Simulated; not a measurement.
# Ca2O3Cu, PBE with spin-orbit coupling: a self-consistent calculation at fixed positions

Program: an electronic-structure code (development build), plane waves with its own PAW datasets. The cell matches entry 1525978 of the Crystallography Open Database, at 1.010 times its volume per atom.

## Input

Lengths are in Å, energies in eV and positions fractional. Keys for the starting density, mixing and convergence are left out.

```yaml
crystal:
  lattice:
    - [-6.13541825, 1.88778241, 1.63142928]
    - [6.13541825, -1.88778241, 1.63142928]
    - [6.13541825, 1.88778241, -1.63142928]
  atoms:
    - { symbol: Ca, position: [0.5, 0.161, 0.661] }
    - { symbol: Ca, position: [0.5, 0.839, 0.339] }
    - { symbol: O, position: [0.0, 0.0, 0.0] }
    - { symbol: Cu, position: [0.5, 0.0, 0.5], spin: 1, spin_axis: [0.92633, 0.28502, -0.24632] }
    - { symbol: O, position: [0.5, 0.339, 0.839] }
    - { symbol: O, position: [0.5, 0.661, 0.161] }
kpoints:
  mp_grid: { grid: [7, 6, 5], shift: [0.0, 0.5, 0.0] }
magnetization:
  noncollinear: true
  spin_orbit: true
scf:
  occupations: { method: fermi_dirac, width: 0.0274 }
hamiltonian:
  pseudopotentials: { kind: paw_fr }
  xc: pbe
basis:
  ecutwfc: 420
```

## Result

- Free energy: -11958.5412 eV per cell, -1993.0902 eV per atom (its zero depends on the PAW datasets)
- Energy extrapolated to zero smearing: -11958.5372 eV per cell
- Valence electrons: 57
- k-points at the start of the run: 105
- Spin: spinor wavefunctions
- Total spin moment of the cell: about (0.9, 0.3, -0.2) μB

Electrons near each atom are the smooth valence density's integral over a sphere (radii in Å: Ca 1.40, O 0.95, Cu 1.40). The spheres may overlap, only waves up to 11 Å⁻¹ are summed, and the values aren't ionic charges. The spin moments are the program's own, under a smooth weight round each atom that overlaps its neighbours', so an atom can show some of a neighbour's spin and they needn't add up to the total.

| Atom | Electrons | Spin moment (x, y, z), μB |
|---|---|---|
| Ca 1 | 9.18 | 0.01, 0.00, 0.00 |
| Ca 2 | 9.18 | 0.01, 0.00, 0.00 |
| O 3 | 5.54 | 0.46, 0.14, -0.12 |
| Cu 4 | 19.74 | 0.09, 0.03, -0.02 |
| O 5 | 5.58 | 0.20, 0.06, -0.05 |
| O 6 | 5.58 | 0.20, 0.06, -0.05 |

Long-wave Fourier components of the smooth valence density, as its integral over the cell times exp(-iG·r), in electrons:

| h k l | d, Å | Re | Im |
|---|---|---|---|
| 1 -1 -1 | 6.135 | 10.9 | 0.00 |
| 0 0 1 | 3.609 | -12.1 | 0.00 |
| 1 -1 0 | 3.609 | -12.1 | 0.00 |
| 0 1 0 | 3.153 | 20.7 | 0.00 |
| 1 0 -1 | 3.153 | 20.7 | 0.00 |
| 2 -2 -2 | 3.068 | 6.32 | 0.00 |
| 1 -1 -2 | 2.774 | -7.85 | 0.00 |
| 2 -2 -1 | 2.774 | -7.85 | 0.00 |
| 1 -2 -1 | 2.551 | 15.5 | 0.00 |
| 2 -1 -2 | 2.551 | 15.5 | 0.00 |
| 0 1 -1 | 2.469 | -26.7 | 0.00 |
| 1 0 0 | 2.469 | -26.7 | 0.00 |
| 0 1 1 | 2.290 | -2.21 | 0.00 |
| 1 0 -2 | 2.290 | -2.21 | 0.00 |

This state isn't known to be the ground state.
